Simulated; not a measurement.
# B2Co2Sm, PBE: a self-consistent calculation at fixed positions

Program: an electronic-structure code (development build), plane waves with its own PAW datasets. The cell is disordered. It was generated, and needn't be a real material.

## Input

Lengths are in Å, energies in eV and positions fractional. Keys for the starting density, mixing and convergence are left out.

```yaml
crystal:
  lattice:
    - [4.550212, -0.53983, -0.531029]
    - [0.49341, 4.010885, 0.186408]
    - [-0.236571, -0.196731, 4.075114]
  atoms:
    - { symbol: B, position: [0.300238, 0.249703, 0.553839] }
    - { symbol: B, position: [0.586667, 0.41057, 0.937792] }
    - { symbol: Co, position: [0.626696, 0.910471, 0.779744] }
    - { symbol: Co, position: [0.733127, 0.433251, 0.464173] }
    - { symbol: Sm, position: [0.178677, 0.743852, 0.158675] }
kpoints:
  mp_grid: { grid: [4, 5, 5], shift: [0.0, 0.5, 0.5] }
magnetization:
  spin_polarized: false
scf:
  occupations: { method: fermi_dirac }
  lower_state_search: "off"
hamiltonian:
  pseudopotentials: { kind: paw }
  xc: pbe
basis:
  ecutwfc: 420
```

## Result

- Free energy: -18803.0976 eV per cell, -3760.6195 eV per atom (its zero depends on the PAW datasets)
- Energy extrapolated to zero smearing: -18802.7000 eV per cell
- Valence electrons: 56
- k-points at the start of the run: 51
- Spin: not polarised

Electrons near each atom are the smooth valence density's integral over a sphere (radii in Å: B 1.15, Co 1.39, Sm 1.40). The spheres may overlap, only waves up to 11 Å⁻¹ are summed, and the values aren't ionic charges.

| Atom | Electrons |
|---|---|
| B 1 | 2.61 |
| B 2 | 2.81 |
| Co 3 | 16.80 |
| Co 4 | 16.70 |
| Sm 5 | 13.75 |

Long-wave Fourier components of the smooth valence density, as its integral over the cell times exp(-iG·r), in electrons:

| h k l | d, Å | Re | Im |
|---|---|---|---|
| 1 0 0 | 4.549 | -9.31 | 13.7 |
| 0 1 0 | 4.045 | -3.05 | 9.83 |
| 0 0 1 | 4.030 | -5.35 | 2.90 |
| 1 0 -1 | 3.301 | 14.4 | -0.63 |
| 1 -1 0 | 3.027 | -12.6 | -4.73 |
| 1 1 0 | 3.019 | 1.77 | -3.56 |
| 0 1 -1 | 2.868 | 11.7 | -1.47 |
| 0 1 1 | 2.842 | 11.6 | 23.6 |
| 1 0 1 | 2.794 | -10.8 | -23.8 |
| 1 1 -1 | 2.565 | -0.35 | 29.3 |
| 1 -1 -1 | 2.550 | 14.3 | 6.24 |
| 1 -1 1 | 2.308 | -15.1 | 13.8 |
| 1 1 1 | 2.291 | -4.79 | -5.15 |
| 2 0 0 | 2.274 | -14.6 | -17.9 |

This state isn't known to be the ground state.
